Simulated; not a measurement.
# CH4, r2SCAN: a self-consistent calculation at fixed positions

Program: an electronic-structure code (development build), plane waves with its own PAW datasets. The system is an isolated atom, molecule or cluster in a periodic box.

## Input

Lengths are in Å, energies in eV and positions fractional. Keys for the starting density, mixing and convergence are left out.

```yaml
crystal:
  lattice:
    - [11.679485, 0.0, 0.0]
    - [0.0, 11.837219, 0.0]
    - [0.0, 0.0, 11.750206]
  atoms:
    - { symbol: C, position: [0.470127024, 0.509713709, 0.501600192] }
    - { symbol: H, position: [0.562607781, 0.506937771, 0.508920519] }
    - { symbol: H, position: [0.456853975, 0.431563876, 0.460624008] }
    - { symbol: H, position: [0.437392219, 0.525407035, 0.565240309] }
    - { symbol: H, position: [0.447180725, 0.568436124, 0.434759691] }
kpoints:
  mp_grid: { grid: [1, 1, 1], shift: [0.0, 0.0, 0.0] }
magnetization:
  spin_polarized: false
scf:
  occupations: { method: fermi_dirac }
  lower_state_search: "off"
hamiltonian:
  pseudopotentials: { kind: paw }
  xc: r2scan
basis:
  ecutwfc: 500
```

## Result

- Free energy: -315.1625 eV per cell, -63.0325 eV per atom (its zero depends on the PAW datasets)
- Energy extrapolated to zero smearing: -315.1625 eV per cell
- Valence electrons: 8
- k-points at the start of the run: 1
- Spin: not polarised

Electrons near each atom are the smooth valence density's integral over a sphere (radii in Å: C 1.06, H 0.66). The spheres may overlap, only waves up to 11 Å⁻¹ are summed, and the values aren't ionic charges.

| Atom | Electrons |
|---|---|
| C 1 | 4.93 |
| H 2 | 0.88 |
| H 3 | 0.92 |
| H 4 | 1.23 |
| H 5 | 0.88 |

Long-wave Fourier components of the smooth valence density, as its integral over the cell times exp(-iG·r), in electrons:

| h k l | d, Å | Re | Im |
|---|---|---|---|
| 0 1 0 | 11.837 | -7.57 | 0.44 |
| 0 0 1 | 11.750 | -7.58 | -0.14 |
| 1 0 0 | 11.680 | -7.45 | -1.30 |
| 0 1 1 | 8.339 | 7.18 | -0.30 |
| 0 1 -1 | 8.339 | 7.17 | -0.48 |
| 1 1 0 | 8.314 | 7.15 | 0.81 |
| 1 -1 0 | 8.314 | 6.96 | 1.61 |
| 1 0 1 | 8.284 | 7.01 | 1.34 |
| 1 0 -1 | 8.284 | 7.12 | 1.07 |
| 1 1 1 | 6.787 | -6.73 | -0.85 |
| 1 1 -1 | 6.787 | -6.81 | -0.67 |
| 1 -1 1 | 6.787 | -6.56 | -1.57 |
| 1 -1 -1 | 6.787 | -6.65 | -1.39 |
| 0 2 0 | 5.919 | 6.41 | -0.79 |

This state isn't known to be the ground state.
